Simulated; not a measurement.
# Tl2, r2SCAN: a self-consistent calculation at fixed positions

Program: an electronic-structure code (development build), plane waves with its own PAW datasets. The system is an isolated atom, molecule or cluster in a periodic box.

## Input

Lengths are in Å, energies in eV and positions fractional. Keys for the starting density, mixing and convergence are left out.

```yaml
crystal:
  lattice:
    - [10.704415, 0.0, 0.0]
    - [0.0, 13.515836, 0.0]
    - [0.0, 0.0, 13.171487]
  atoms:
    - { symbol: Tl, position: [0.777317, 0.933662, 0.544628] }
    - { symbol: Tl, position: [0.773083, 0.119425, 0.42898] }
kpoints:
  mp_grid: { grid: [1, 1, 1], shift: [0.0, 0.0, 0.0] }
magnetization:
  spin_polarized: false
scf:
  occupations: { method: fermi_dirac }
  lower_state_search: "off"
hamiltonian:
  pseudopotentials: { kind: paw }
  xc: r2scan
basis:
  ecutwfc: 500
```

## Result

- Free energy: -22913.7874 eV per cell, -11456.8937 eV per atom (its zero depends on the PAW datasets)
- Energy extrapolated to zero smearing: -22913.6051 eV per cell
- Valence electrons: 26
- k-points at the start of the run: 1
- Spin: not polarised

Electrons near each atom are the smooth valence density's integral over a sphere (radii in Å: Tl 1.40). The spheres may overlap, only waves up to 11 Å⁻¹ are summed, and the values aren't ionic charges.

| Atom | Electrons |
|---|---|
| Tl 1 | 11.20 |
| Tl 2 | 11.20 |

Long-wave Fourier components of the smooth valence density, as its integral over the cell times exp(-iG·r), in electrons:

| h k l | d, Å | Re | Im |
|---|---|---|---|
| 0 1 0 | 13.516 | 20.5 | -3.46 |
| 0 0 1 | 13.171 | -23.2 | -1.93 |
| 1 0 0 | 10.704 | 3.86 | 24.2 |
| 0 1 1 | 9.433 | -23.4 | 1.97 |
| 0 1 -1 | 9.433 | -13.5 | 3.45 |
| 1 1 0 | 8.391 | 6.34 | 18.8 |
| 1 -1 0 | 8.391 | -0.17 | 19.5 |
| 1 0 1 | 8.307 | -1.65 | -21.9 |
| 1 0 -1 | 8.307 | -5.29 | -21.5 |
| 1 1 1 | 7.077 | -5.35 | -21.6 |
| 1 1 -1 | 7.077 | -5.34 | -12.4 |
| 1 -1 1 | 7.077 | 1.18 | -12.9 |
| 1 -1 -1 | 7.077 | -1.65 | -22.1 |
| 0 2 0 | 6.758 | 8.26 | -2.86 |

This state isn't known to be the ground state.
